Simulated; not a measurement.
# Cd2Au2, PBE: a self-consistent calculation at fixed positions

Program: an electronic-structure code (development build), plane waves with its own PAW datasets. The cell is strained, with displaced atoms. It was generated, and needn't be a real material.

## Input

Lengths are in Å, energies in eV and positions fractional. Keys for the starting density, mixing and convergence are left out.

```yaml
crystal:
  lattice:
    - [4.759338, -0.005308, 0.039352]
    - [-0.003514, 3.095002, -0.012725]
    - [0.040177, -0.019625, 5.048172]
  atoms:
    - { symbol: Cd, position: [0.269209, 0.003352, 0.303915] }
    - { symbol: Cd, position: [0.762664, 0.051731, 0.701947] }
    - { symbol: Au, position: [0.183419, 0.493261, 0.82986] }
    - { symbol: Au, position: [0.767793, 0.449268, 0.230765] }
kpoints:
  mp_grid: { grid: [4, 6, 4], shift: [0.5, 0.0, 0.5] }
magnetization:
  spin_polarized: false
scf:
  occupations: { method: cold, width: 0.0481 }
  lower_state_search: "off"
hamiltonian:
  pseudopotentials: { kind: paw }
  xc: pbe
basis:
  ecutwfc: 420
```

## Result

- Free energy: -42807.6843 eV per cell, -10701.9211 eV per atom (its zero depends on the PAW datasets)
- Energy extrapolated to zero smearing: -42807.6842 eV per cell
- Valence electrons: 78
- k-points at the start of the run: 48
- Spin: not polarised

Electrons near each atom are the smooth valence density's integral over a sphere (radii in Å: Cd 1.40, Au 1.40). The spheres may overlap, only waves up to 11 Å⁻¹ are summed, and the values aren't ionic charges.

| Atom | Electrons |
|---|---|
| Cd 1 | 18.80 |
| Cd 2 | 18.91 |
| Au 3 | 17.92 |
| Au 4 | 17.90 |

Long-wave Fourier components of the smooth valence density, as its integral over the cell times exp(-iG·r), in electrons:

| h k l | d, Å | Re | Im |
|---|---|---|---|
| 0 0 1 | 5.048 | -1.23 | -1.64 |
| 1 0 0 | 4.759 | 7.34 | 1.31 |
| 1 0 1 | 3.491 | -1.23 | 2.32 |
| 1 0 -1 | 3.435 | 7.21 | -9.69 |
| 0 1 0 | 3.095 | 3.26 | -9.00 |
| 0 1 -1 | 2.648 | -14.3 | 0.45 |
| 0 1 1 | 2.629 | -12.9 | 0.86 |
| 1 -1 0 | 2.597 | -12.1 | -0.09 |
| 1 1 0 | 2.592 | 0.64 | -1.70 |
| 0 0 2 | 2.524 | -33.6 | 6.62 |
| 2 0 0 | 2.379 | -36.7 | -0.32 |
| 1 -1 1 | 2.324 | -36.3 | 2.75 |
| 1 1 1 | 2.308 | -37.4 | 3.64 |
| 1 1 -1 | 2.304 | 32.4 | 3.02 |

This state isn't known to be the ground state.
